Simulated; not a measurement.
# Pd6Sc2, PBE +U with spin-orbit coupling: a self-consistent calculation at fixed positions

Program: an electronic-structure code (development build), plane waves with its own PAW datasets. The cell matches entry 1523568 of the Crystallography Open Database, at 1.021 times its volume per atom.

## Input

Lengths are in Å, energies in eV and positions fractional. Keys for the starting density, mixing and convergence are left out.

```yaml
crystal:
  lattice:
    - [3.99694952, 3.99694952, 0.0]
    - [3.99694952, -3.99694952, 0.0]
    - [0.0, 0.0, 3.99694952]
  atoms:
    - { symbol: Pd, position: [0.25, 0.75, 0.5], spin: 1, spin_axis: [0.0, 0.0, 1.0] }
    - { symbol: Pd, position: [0.75, 0.25, 0.5], spin: 1, spin_axis: [0.0, 0.0, 1.0] }
    - { symbol: Pd, position: [0.25, 0.25, 0.5], spin: 1, spin_axis: [0.0, 0.0, 1.0] }
    - { symbol: Pd, position: [0.75, 0.75, 0.5], spin: 1, spin_axis: [0.0, 0.0, 1.0] }
    - { symbol: Pd, position: [0.0, 0.5, 0.0], spin: 1, spin_axis: [0.0, 0.0, 1.0] }
    - { symbol: Pd, position: [0.5, 0.0, 0.0], spin: 1, spin_axis: [0.0, 0.0, 1.0] }
    - { symbol: Sc, position: [0.0, 0.0, 0.0] }
    - { symbol: Sc, position: [0.5, 0.5, 0.0] }
kpoints:
  mp_grid: { grid: [3, 3, 5], shift: [0.5, 0.5, 0.0] }
magnetization:
  noncollinear: true
  spin_orbit: true
scf:
  occupations: { method: fermi_dirac }
hamiltonian:
  pseudopotentials: { kind: paw_fr }
  xc: pbe
  hubbard:
    projectors: all-electron-ortho-atomic
    sites: [{ species: Pd, l: d, u_eff: 2.52 }]
basis:
  ecutwfc: 420
```

## Result

- Free energy: -46124.2211 eV per cell, -5765.5276 eV per atom (its zero depends on the PAW datasets)
- Energy extrapolated to zero smearing: -46124.1641 eV per cell
- Valence electrons: 130
- k-points at the start of the run: 9
- Spin: spinor wavefunctions, with every site's spin moment under 0.01 μB

Electrons near each atom are the smooth valence density's integral over a sphere (radii in Å: Pd 1.40, Sc 1.40). The spheres may overlap, only waves up to 11 Å⁻¹ are summed, and the values aren't ionic charges.

| Atom | Electrons |
|---|---|
| Pd 1 | 17.42 |
| Pd 2 | 17.42 |
| Pd 3 | 17.42 |
| Pd 4 | 17.42 |
| Pd 5 | 17.43 |
| Pd 6 | 17.43 |
| Sc 7 | 9.60 |
| Sc 8 | 9.60 |

Eigenvalues of the Hubbard occupation matrices (spin and orbital together):

- Pd 1 4d: 0.94 0.94 0.95 0.95 0.95 0.95 0.96 0.96 0.96 0.96
- Pd 2 4d: 0.94 0.94 0.95 0.95 0.95 0.95 0.96 0.96 0.96 0.96
- Pd 3 4d: 0.94 0.94 0.95 0.95 0.95 0.95 0.96 0.96 0.96 0.96
- Pd 4 4d: 0.94 0.94 0.95 0.95 0.95 0.95 0.96 0.96 0.96 0.96
- Pd 5 4d: 0.94 0.94 0.95 0.95 0.95 0.95 0.96 0.96 0.97 0.97
- Pd 6 4d: 0.94 0.94 0.95 0.95 0.95 0.95 0.96 0.96 0.97 0.97

Long-wave Fourier components of the smooth valence density, as its integral over the cell times exp(-iG·r), in electrons:

| h k l | d, Å | Re | Im |
|---|---|---|---|
| 0 0 1 | 3.997 | -12.6 | 0.00 |
| 1 1 0 | 3.997 | -12.6 | 0.00 |
| 1 -1 0 | 3.997 | -12.6 | 0.00 |
| 0 2 0 | 2.826 | -10.3 | 0.00 |
| 1 1 1 | 2.826 | -10.3 | 0.00 |
| 1 1 -1 | 2.826 | -10.3 | 0.00 |
| 1 -1 1 | 2.826 | -10.3 | 0.00 |
| 1 -1 -1 | 2.826 | -10.3 | 0.00 |
| 2 0 0 | 2.826 | -10.3 | 0.00 |
| 0 2 1 | 2.308 | 63.6 | 0.00 |
| 0 2 -1 | 2.308 | 63.6 | 0.00 |
| 2 0 1 | 2.308 | 63.6 | 0.00 |
| 2 0 -1 | 2.308 | 63.6 | 0.00 |
| 0 0 2 | 1.998 | 52.5 | 0.00 |

This state isn't known to be the ground state.
